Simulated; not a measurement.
# Zn2W2O8, r2SCAN with spin-orbit coupling: a self-consistent calculation at fixed positions

Program: an electronic-structure code (development build), plane waves with its own PAW datasets. The cell is strained, with displaced atoms. It was generated, and needn't be a real material.

## Input

Lengths are in Å, energies in eV and positions fractional. Keys for the starting density, mixing and convergence are left out.

```yaml
crystal:
  lattice:
    - [4.71278366, 0.0210597, -0.02372443]
    - [0.02566955, 5.7061438, 0.00782483]
    - [-0.07952373, 0.00649514, 4.9394857]
  atoms:
    - { symbol: Zn, position: [0.49694075, 0.70163169, 0.25173933] }
    - { symbol: Zn, position: [0.50218899, 0.3146414, 0.7499405] }
    - { symbol: W, position: [0.99413671, 0.17036337, 0.23565201] }
    - { symbol: W, position: [0.99940861, 0.81965242, 0.71057177] }
    - { symbol: O, position: [0.23227653, 0.34763064, 0.38241124] }
    - { symbol: O, position: [0.7548322, 0.35419389, 0.09741285] }
    - { symbol: O, position: [0.77431449, 0.65714228, 0.63430055] }
    - { symbol: O, position: [0.21107183, 0.62658156, 0.88688526] }
    - { symbol: O, position: [0.22065936, 0.91005248, 0.4802517] }
    - { symbol: O, position: [0.77264815, 0.86937776, 0.01557753] }
    - { symbol: O, position: [0.79122142, 0.11266919, 0.54272726] }
    - { symbol: O, position: [0.18831932, 0.12285436, 0.98839658] }
kpoints:
  mp_grid: { grid: [4, 3, 4], shift: [0.0, 0.5, 0.0] }
magnetization:
  noncollinear: true
  spin_orbit: true
scf:
  occupations: { method: gaussian, width: 0.1023 }
hamiltonian:
  pseudopotentials: { kind: paw_fr }
  xc: r2scan
basis:
  ecutwfc: 500
```

## Result

- Free energy: -31936.0445 eV per cell, -2661.3370 eV per atom (its zero depends on the PAW datasets)
- Energy extrapolated to zero smearing: -31936.0445 eV per cell
- Valence electrons: 100
- k-points at the start of the run: 26
- Spin: spinor wavefunctions, with every site's spin moment under 0.01 μB

Electrons near each atom are the smooth valence density's integral over a sphere (radii in Å: Zn 1.40, W 1.40, O 0.95). The spheres may overlap, only waves up to 11 Å⁻¹ are summed, and the values aren't ionic charges.

| Atom | Electrons |
|---|---|
| Zn 1 | 11.04 |
| Zn 2 | 11.07 |
| W 3 | 15.68 |
| W 4 | 16.20 |
| O 5 | 5.94 |
| O 6 | 5.96 |
| O 7 | 6.39 |
| O 8 | 5.90 |
| O 9 | 6.10 |
| O 10 | 5.84 |
| O 11 | 5.92 |
| O 12 | 6.19 |

Long-wave Fourier components of the smooth valence density, as its integral over the cell times exp(-iG·r), in electrons:

| h k l | d, Å | Re | Im |
|---|---|---|---|
| 0 1 0 | 5.706 | 6.01 | -0.16 |
| 0 0 1 | 4.939 | -0.47 | 1.18 |
| 1 0 0 | 4.712 | 8.49 | 0.78 |
| 0 1 1 | 3.740 | -9.50 | -3.90 |
| 0 1 -1 | 3.729 | 4.19 | -0.53 |
| 1 1 0 | 3.649 | 14.6 | 0.07 |
| 1 -1 0 | 3.617 | 17.0 | 0.65 |
| 1 0 -1 | 3.446 | 1.40 | 0.40 |
| 1 0 1 | 3.374 | -2.58 | 2.33 |
| 1 1 -1 | 2.956 | 28.1 | -1.67 |
| 1 -1 -1 | 2.944 | -27.8 | 2.43 |
| 1 1 1 | 2.915 | -30.4 | -1.67 |
| 1 -1 1 | 2.893 | 27.9 | 2.36 |
| 0 2 0 | 2.853 | -22.5 | 0.38 |

This state isn't known to be the ground state.
